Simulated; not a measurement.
# Tl3S3, r2SCAN with spin-orbit coupling: a self-consistent calculation at fixed positions

Program: an electronic-structure code (development build), plane waves with its own PAW datasets. The cell is a known structure type with other elements put in, at an estimated volume. It was generated, and needn't be a real material.

## Input

Lengths are in Å, energies in eV and positions fractional. Keys for the starting density, mixing and convergence are left out.

```yaml
crystal:
  lattice:
    - [4.307925, 0.0, 0.0]
    - [-2.153963, 3.730777, 0.0]
    - [0.0, 0.0, 9.879232]
  atoms:
    - { symbol: Tl, position: [0.3333, 0.0, 0.3333] }
    - { symbol: Tl, position: [0.0, 0.3333, 0.66663] }
    - { symbol: Tl, position: [0.6667, 0.6667, 0.99997] }
    - { symbol: S, position: [0.21, 0.0, 0.8333] }
    - { symbol: S, position: [0.0, 0.21, 0.16663] }
    - { symbol: S, position: [0.79, 0.79, 0.49997] }
kpoints:
  mp_grid: { grid: [5, 5, 2], shift: [0.0, 0.0, 0.5] }
magnetization:
  noncollinear: true
  spin_orbit: true
scf:
  occupations: { method: fermi_dirac, width: 0.0747 }
hamiltonian:
  pseudopotentials: { kind: paw_fr }
  xc: r2scan
basis:
  ecutwfc: 500
```

## Result

- Free energy: -36993.9261 eV per cell, -6165.6544 eV per atom (its zero depends on the PAW datasets)
- Energy extrapolated to zero smearing: -36993.8934 eV per cell
- Valence electrons: 57
- k-points at the start of the run: 7
- Spin: spinor wavefunctions, with every site's spin moment under 0.01 μB

Electrons near each atom are the smooth valence density's integral over a sphere (radii in Å: Tl 1.40, S 1.32). The spheres may overlap, only waves up to 11 Å⁻¹ are summed, and the values aren't ionic charges.

| Atom | Electrons |
|---|---|
| Tl 1 | 11.21 |
| Tl 2 | 11.21 |
| Tl 3 | 11.21 |
| S 4 | 5.20 |
| S 5 | 5.20 |
| S 6 | 5.20 |

Long-wave Fourier components of the smooth valence density, as its integral over the cell times exp(-iG·r), in electrons:

| h k l | d, Å | Re | Im |
|---|---|---|---|
| 0 1 0 | 3.731 | 5.32 | 0.00 |
| 1 0 0 | 3.731 | 5.32 | 0.00 |
| 1 -1 0 | 3.731 | 5.32 | 0.00 |
| 0 1 1 | 3.490 | -1.58 | -2.75 |
| 0 1 -1 | 3.490 | -7.94 | 13.8 |
| 1 0 1 | 3.490 | -7.95 | 13.8 |
| 1 0 -1 | 3.490 | -1.59 | -2.75 |
| 1 -1 1 | 3.490 | 3.17 | 0.00 |
| 1 -1 -1 | 3.490 | 15.9 | 0.00 |
| 0 0 3 | 3.293 | 13.6 | 0.01 |
| 0 1 2 | 2.977 | -13.4 | 23.2 |
| 0 1 -2 | 2.977 | 1.14 | 1.97 |
| 1 0 2 | 2.977 | 1.14 | 1.97 |
| 1 0 -2 | 2.977 | -13.4 | 23.2 |

This state isn't known to be the ground state.
